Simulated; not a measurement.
# Ir4Na2, PBEsol: a self-consistent calculation at fixed positions

Program: an electronic-structure code (development build), plane waves with its own PAW datasets. The cell is a known structure type with other elements put in, then strained and with its atoms displaced. It was generated, and needn't be a real material.

## Input

Lengths are in Å, energies in eV and positions fractional. Keys for the starting density, mixing and convergence are left out.

```yaml
crystal:
  lattice:
    - [-0.028049, 3.63217, 3.707535]
    - [3.688705, 0.065235, 3.614251]
    - [3.80422, 3.654401, -0.05028]
  atoms:
    - { symbol: Ir, position: [0.620335, 0.58268, 0.677914] }
    - { symbol: Ir, position: [0.128353, 0.627117, 0.659461] }
    - { symbol: Ir, position: [0.668292, 0.647008, 0.110911] }
    - { symbol: Ir, position: [0.572655, 0.16076, 0.628709] }
    - { symbol: Na, position: [0.977495, 0.01931, 0.975995] }
    - { symbol: Na, position: [0.215995, 0.298386, 0.216861] }
kpoints:
  mp_grid: { grid: [4, 4, 4], shift: [0.0, 0.5, 0.0] }
magnetization:
  spin_polarized: false
scf:
  occupations: { method: fermi_dirac }
  lower_state_search: "off"
hamiltonian:
  pseudopotentials: { kind: paw }
  xc: pbesol
basis:
  ecutwfc: 420
```

## Result

- Free energy: -50144.6734 eV per cell, -8357.4456 eV per atom (its zero depends on the PAW datasets)
- Energy extrapolated to zero smearing: -50144.5559 eV per cell
- Valence electrons: 86
- k-points at the start of the run: 32
- Spin: not polarised

Electrons near each atom are the smooth valence density's integral over a sphere (radii in Å: Ir 1.40, Na 1.40). The spheres may overlap, only waves up to 11 Å⁻¹ are summed, and the values aren't ionic charges.

| Atom | Electrons |
|---|---|
| Ir 1 | 16.15 |
| Ir 2 | 16.26 |
| Ir 3 | 16.12 |
| Ir 4 | 16.22 |
| Na 5 | 8.61 |
| Na 6 | 8.62 |

Long-wave Fourier components of the smooth valence density, as its integral over the cell times exp(-iG·r), in electrons:

| h k l | d, Å | Re | Im |
|---|---|---|---|
| 0 0 1 | 4.324 | -2.52 | 17.3 |
| 1 0 0 | 4.290 | -9.23 | 10.1 |
| 1 1 1 | 4.250 | -14.8 | -4.48 |
| 0 1 0 | 4.150 | -15.5 | 6.62 |
| 0 1 1 | 3.758 | 0.03 | 0.87 |
| 1 1 0 | 3.684 | -2.05 | 2.18 |
| 1 0 1 | 3.610 | 5.21 | -0.33 |
| 1 0 -1 | 2.683 | 12.1 | 7.54 |
| 1 1 2 | 2.635 | 11.6 | 5.59 |
| 2 1 1 | 2.595 | 9.82 | 4.88 |
| 1 2 1 | 2.581 | 11.3 | -7.30 |
| 1 -1 0 | 2.572 | 12.2 | -2.70 |
| 0 1 -1 | 2.562 | 10.0 | 5.26 |
| 0 1 2 | 2.291 | 16.9 | 13.7 |

This state isn't known to be the ground state.
